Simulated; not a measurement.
# MgSe, LDA: a self-consistent calculation at fixed positions

Program: an electronic-structure code (development build), plane waves with its own PAW datasets. The cell matches entry 9008673 of the Crystallography Open Database, at 0.990 times its volume per atom.

## Input

Lengths are in Å, energies in eV and positions fractional. Keys for the starting density, mixing and convergence are left out.

```yaml
crystal:
  lattice:
    - [0.0, 2.71596594, 2.71596594]
    - [2.71596594, 0.0, 2.71596594]
    - [2.71596594, 2.71596594, 0.0]
  atoms:
    - { symbol: Mg, position: [0.0, 0.0, 0.0] }
    - { symbol: Se, position: [0.5, 0.5, 0.5] }
kpoints:
  mp_grid: { grid: [6, 6, 6], shift: [0.0, 0.0, 0.0] }
magnetization:
  spin_polarized: true
scf:
  occupations: { method: fermi_dirac }
hamiltonian:
  pseudopotentials: { kind: paw }
  xc: lda
basis:
  ecutwfc: 420
```

## Result

- Free energy: -7287.4378 eV per cell, -3643.7189 eV per atom (its zero depends on the PAW datasets)
- Energy extrapolated to zero smearing: -7287.4378 eV per cell
- Valence electrons: 26
- k-points at the start of the run: 16
- Spin: collinear, with every site's spin moment under 0.01 μB

Electrons near each atom are the smooth valence density's integral over a sphere (radii in Å: Mg 1.40, Se 1.40). The spheres may overlap, only waves up to 11 Å⁻¹ are summed, and the values aren't ionic charges.

| Atom | Electrons |
|---|---|
| Mg 1 | 8.98 |
| Se 2 | 15.20 |

Long-wave Fourier components of the smooth valence density, as its integral over the cell times exp(-iG·r), in electrons:

| h k l | d, Å | Re | Im |
|---|---|---|---|
| 0 1 0 | 3.136 | -4.09 | 0.00 |
| 1 0 0 | 3.136 | -4.09 | 0.00 |
| 1 1 1 | 3.136 | -4.09 | 0.00 |
| 0 0 1 | 3.136 | -4.09 | 0.00 |
| 0 1 1 | 2.716 | 16.9 | 0.00 |
| 1 0 1 | 2.716 | 16.9 | 0.00 |
| 1 1 0 | 2.716 | 16.9 | 0.00 |
| 0 1 -1 | 1.921 | 13.0 | 0.00 |
| 1 0 -1 | 1.921 | 13.0 | 0.00 |
| 1 1 2 | 1.921 | 13.0 | 0.00 |
| 1 2 1 | 1.921 | 13.0 | 0.00 |
| 1 -1 0 | 1.921 | 13.0 | 0.00 |
| 2 1 1 | 1.921 | 13.0 | 0.00 |
| 0 2 1 | 1.638 | -1.24 | 0.00 |

This state isn't known to be the ground state.
